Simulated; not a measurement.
# NaO2Rh, PBE: a self-consistent calculation at fixed positions

Program: an electronic-structure code (development build), plane waves with its own PAW datasets. The cell matches entry 1540092 of the Crystallography Open Database, at 1.033 times its volume per atom.

## Input

Lengths are in Å, energies in eV and positions fractional. Keys for the starting density, mixing and convergence are left out.

```yaml
crystal:
  lattice:
    - [3.130457, 0.0, 0.0]
    - [-1.565229, 2.711058, 0.0]
    - [0.0, -1.807369, 5.231576]
  atoms:
    - { symbol: Na, position: [0.0, 0.0, 0.0] }
    - { symbol: O, position: [0.234, 0.468, 0.702] }
    - { symbol: O, position: [0.766, 0.532, 0.298] }
    - { symbol: Rh, position: [0.5, 1.0, 0.5] }
kpoints:
  mp_grid: { grid: [7, 7, 4], shift: [0.0, 0.0, 0.0] }
magnetization:
  spin_polarized: false
scf:
  occupations: { method: fermi_dirac }
  lower_state_search: "off"
hamiltonian:
  pseudopotentials: { kind: paw }
  xc: pbe
basis:
  ecutwfc: 420
```

## Result

- Free energy: -9023.7170 eV per cell, -2255.9293 eV per atom (its zero depends on the PAW datasets)
- Energy extrapolated to zero smearing: -9023.7167 eV per cell
- Valence electrons: 38
- k-points at the start of the run: 60
- Spin: not polarised

Electrons near each atom are the smooth valence density's integral over a sphere (radii in Å: Na 1.40, O 0.95, Rh 1.40). The spheres may overlap, only waves up to 11 Å⁻¹ are summed, and the values aren't ionic charges.

| Atom | Electrons |
|---|---|
| Na 1 | 8.48 |
| O 2 | 5.65 |
| O 3 | 5.65 |
| Rh 4 | 16.49 |

Long-wave Fourier components of the smooth valence density, as its integral over the cell times exp(-iG·r), in electrons:

| h k l | d, Å | Re | Im |
|---|---|---|---|
| 0 0 1 | 5.232 | -9.64 | 0.00 |
| 0 1 -1 | 2.671 | -2.46 | 0.00 |
| 1 0 0 | 2.671 | -2.46 | 0.00 |
| 1 -1 0 | 2.671 | -2.46 | 0.00 |
| 0 0 2 | 2.616 | 8.92 | 0.00 |
| 0 1 0 | 2.562 | 7.65 | 0.00 |
| 1 -1 1 | 2.562 | 7.65 | 0.00 |
| 1 0 -1 | 2.562 | 7.65 | 0.00 |
| 1 0 1 | 2.230 | 19.9 | 0.00 |
| 0 1 -2 | 2.230 | 19.9 | 0.00 |
| 1 -1 -1 | 2.230 | 19.9 | 0.00 |
| 1 0 -2 | 2.052 | 1.36 | 0.00 |
| 0 1 1 | 2.052 | 1.36 | 0.00 |
| 1 -1 2 | 2.052 | 1.36 | 0.00 |

This state isn't known to be the ground state.
